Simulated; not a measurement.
# B3Au3In3, PBE: a self-consistent calculation at fixed positions

Program: an electronic-structure code (development build), plane waves with its own PAW datasets. The cell is disordered. It was generated, and needn't be a real material.

## Input

Lengths are in Å, energies in eV and positions fractional. Keys for the starting density, mixing and convergence are left out.

```yaml
crystal:
  lattice:
    - [5.488419, -0.180777, -0.63441]
    - [-0.03786, 5.64309, -0.682695]
    - [-0.113375, -0.260606, 5.119074]
  atoms:
    - { symbol: B, position: [0.97998, 0.960994, 0.230519] }
    - { symbol: B, position: [0.195035, 0.655838, 0.171868] }
    - { symbol: B, position: [0.784162, 0.310803, 0.659301] }
    - { symbol: Au, position: [0.542639, 0.744025, 0.948513] }
    - { symbol: In, position: [0.810451, 0.707204, 0.517472] }
    - { symbol: In, position: [0.439363, 0.012257, 0.428334] }
    - { symbol: In, position: [0.656563, 0.301311, 0.105157] }
    - { symbol: Au, position: [0.145195, 0.0593, 0.842105] }
    - { symbol: Au, position: [0.189546, 0.414422, 0.523504] }
kpoints:
  mp_grid: { grid: [4, 3, 4], shift: [0.5, 0.0, 0.0] }
magnetization:
  spin_polarized: false
scf:
  occupations: { method: fermi_dirac }
  lower_state_search: "off"
hamiltonian:
  pseudopotentials: { kind: paw }
  xc: pbe
basis:
  ecutwfc: 420
```

## Result

- Free energy: -56701.1912 eV per cell, -6300.1324 eV per atom (its zero depends on the PAW datasets)
- Energy extrapolated to zero smearing: -56701.1157 eV per cell
- Valence electrons: 105
- k-points at the start of the run: 24
- Spin: not polarised

Electrons near each atom are the smooth valence density's integral over a sphere (radii in Å: B 1.15, Au 1.40, In 1.40). The spheres may overlap, only waves up to 11 Å⁻¹ are summed, and the values aren't ionic charges.

| Atom | Electrons |
|---|---|
| B 1 | 2.36 |
| B 2 | 2.31 |
| B 3 | 2.33 |
| Au 4 | 17.84 |
| In 5 | 11.61 |
| In 6 | 11.64 |
| In 7 | 11.45 |
| Au 8 | 17.81 |
| Au 9 | 17.84 |

Long-wave Fourier components of the smooth valence density, as its integral over the cell times exp(-iG·r), in electrons:

| h k l | d, Å | Re | Im |
|---|---|---|---|
| 0 1 0 | 5.595 | 5.13 | 1.69 |
| 1 0 0 | 5.471 | -7.99 | -8.37 |
| 0 0 1 | 5.001 | -3.35 | 8.54 |
| 0 1 -1 | 4.103 | 13.4 | -0.71 |
| 1 -1 0 | 4.012 | 10.4 | 3.34 |
| 1 0 -1 | 3.982 | -22.5 | 0.49 |
| 1 1 0 | 3.818 | -14.9 | -16.6 |
| 1 0 1 | 3.456 | -2.84 | 16.9 |
| 0 1 1 | 3.441 | 7.44 | 8.89 |
| 1 1 -1 | 3.416 | 15.2 | -19.5 |
| 1 -1 1 | 3.164 | -0.71 | 14.5 |
| 1 -1 -1 | 3.096 | 8.43 | -16.4 |
| 0 2 0 | 2.797 | -2.63 | 1.26 |
| 1 1 1 | 2.758 | 38.8 | -21.1 |

This state isn't known to be the ground state.
